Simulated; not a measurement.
# CuO2Cs2, a composed functional: a self-consistent calculation at fixed positions

Program: an electronic-structure code (development build), plane waves with its own PAW datasets. The cell matches entry 1536867 of the Crystallography Open Database, at 0.984 times its volume per atom.

## Input

Lengths are in Å, energies in eV and positions fractional. Keys for the starting density, mixing and convergence are left out.

```yaml
crystal:
  lattice:
    - [-1.97810536, 1.97810536, 7.2414473]
    - [1.97810536, -1.97810536, 7.2414473]
    - [1.97810536, 1.97810536, -7.2414473]
  atoms:
    - { symbol: Cu, position: [0.0, 0.0, 0.0], spin: 1.0 }
    - { symbol: O, position: [0.0, 0.5, 0.5], spin: 0.0 }
    - { symbol: O, position: [0.5, 0.0, 0.5], spin: 0.0 }
    - { symbol: Cs, position: [0.25, 0.75, 0.5], spin: 0.0 }
    - { symbol: Cs, position: [0.75, 0.25, 0.5], spin: 0.0 }
kpoints:
  mp_grid: { grid: [5, 5, 6], shift: [0, 0, 0] }
magnetization:
  spin_polarized: true
scf:
  occupations: { method: fermi_dirac, width: 0.0101 }
hamiltonian:
  pseudopotentials: { kind: paw }
  xc:
    exchange: pbe
    correlation: pbe
    exx: { coeff: 0.169, omega: 0.202 }
basis:
  ecutwfc: 420
```

## Result

- Free energy: -19096.6995 eV per cell, -3819.3399 eV per atom (its zero depends on the PAW datasets)
- Energy extrapolated to zero smearing: -19096.6993 eV per cell
- Valence electrons: 49
- k-points at the start of the run: 48
- Spin: collinear
- Total spin moment of the cell: about 2.0 μB

Electrons near each atom are the smooth valence density's integral over a sphere (radii in Å: Cu 1.40, O 0.95, Cs 1.40). The spheres may overlap, only waves up to 11 Å⁻¹ are summed, and the values aren't ionic charges. The spin moments are the program's own, from other spheres that don't overlap.

| Atom | Electrons | Spin moment, μB |
|---|---|---|
| Cu 1 | 18.77 | 0.63 |
| O 2 | 5.46 | 0.66 |
| O 3 | 5.46 | 0.66 |
| Cs 4 | 7.05 | 0.00 |
| Cs 5 | 7.05 | 0.00 |

Long-wave Fourier components of the smooth valence density, as its integral over the cell times exp(-iG·r), in electrons:

| h k l | d, Å | Re | Im |
|---|---|---|---|
| 1 1 -1 | 7.241 | 15.2 | 0.00 |
| 0 1 0 | 3.816 | 15.7 | 0.00 |
| 0 1 -1 | 3.816 | 15.7 | 0.00 |
| 1 0 0 | 3.816 | 15.7 | 0.00 |
| 1 0 -1 | 3.816 | 15.7 | 0.00 |
| 2 2 -2 | 3.621 | 33.9 | 0.00 |
| 1 2 -2 | 3.060 | 14.5 | 0.00 |
| 1 2 -1 | 3.060 | 14.5 | 0.00 |
| 2 1 -2 | 3.060 | 14.5 | 0.00 |
| 2 1 -1 | 3.060 | 14.5 | 0.00 |
| 0 0 1 | 2.797 | 0.61 | 0.00 |
| 1 -1 0 | 2.797 | 0.60 | 0.00 |
| 0 2 -1 | 2.610 | 9.58 | 0.00 |
| 1 1 0 | 2.610 | 9.57 | 0.00 |

This state isn't known to be the ground state.
